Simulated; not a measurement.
# Ni2F4, r2SCAN0: a self-consistent calculation at fixed positions

Program: an electronic-structure code (development build), plane waves with its own PAW datasets. The cell is a known structure type with other elements put in, at an estimated volume. It was generated, and needn't be a real material.

## Input

Lengths are in Å, energies in eV and positions fractional. Keys for the starting density, mixing and convergence are left out.

```yaml
crystal:
  lattice:
    - [4.42078, 0.0, 0.0]
    - [0.0, 4.42078, 0.0]
    - [0.0, 0.0, 2.917237]
  atoms:
    - { symbol: Ni, position: [0.0, 0.0, 0.0], spin: 2.0 }
    - { symbol: Ni, position: [0.5, 0.5, 0.5], spin: -2.0 }
    - { symbol: F, position: [0.303, 0.303, 0.0], spin: 0.0 }
    - { symbol: F, position: [0.197, 0.803, 0.5], spin: 0.0 }
    - { symbol: F, position: [0.697, 0.697, 0.0], spin: 0.0 }
    - { symbol: F, position: [0.803, 0.197, 0.5], spin: 0.0 }
kpoints:
  mp_grid: { grid: [2, 2, 4], shift: [0, 0, 0] }
magnetization:
  spin_polarized: true
scf:
  occupations: { method: fermi_dirac }
hamiltonian:
  pseudopotentials: { kind: paw }
  xc: r2scan0
basis:
  ecutwfc: 500
```

## Result

The hybrid ran on the mesh above. Its free energy and density were then corrected to a 4×4×6 mesh, by adding the change that an r2SCAN run showed between the two meshes.

- Free energy: -14926.6696 eV per cell, -2487.7783 eV per atom (its zero depends on the PAW datasets)
- Valence electrons: 64
- k-points at the start of the run: 9
- Spin: collinear
- Total spin moment of the cell: about 0.0 μB

Electrons near each atom are the smooth valence density's integral over a sphere (radii in Å: Ni 1.38, F 0.96). The spheres may overlap, only waves up to 11 Å⁻¹ are summed, and the values aren't ionic charges. The spin moments are the program's own, from other spheres that don't overlap.

| Atom | Electrons | Spin moment, μB |
|---|---|---|
| Ni 1 | 18.38 | 1.75 |
| Ni 2 | 18.38 | -1.75 |
| F 3 | 6.88 | -0.03 |
| F 4 | 6.88 | 0.03 |
| F 5 | 6.88 | -0.03 |
| F 6 | 6.88 | 0.03 |

Long-wave Fourier components of the smooth valence density, as its integral over the cell times exp(-iG·r), in electrons:

| h k l | d, Å | Re | Im |
|---|---|---|---|
| 1 1 0 | 3.126 | 29.7 | 0.00 |
| 1 -1 0 | 3.126 | 29.7 | 0.00 |
| 0 1 1 | 2.435 | 17.8 | 0.00 |
| 0 1 -1 | 2.435 | 17.8 | 0.00 |
| 1 0 1 | 2.435 | 17.8 | 0.00 |
| 1 0 -1 | 2.435 | 17.8 | 0.00 |
| 0 2 0 | 2.210 | 8.75 | 0.00 |
| 2 0 0 | 2.210 | 8.75 | 0.00 |
| 1 1 1 | 2.133 | -15.4 | 0.00 |
| 1 1 -1 | 2.133 | -15.4 | 0.00 |
| 1 -1 1 | 2.133 | 15.4 | 0.00 |
| 1 -1 -1 | 2.133 | 15.4 | 0.00 |
| 1 2 0 | 1.977 | 9.31 | 0.00 |
| 1 -2 0 | 1.977 | -9.31 | 0.00 |

This state isn't known to be the ground state.
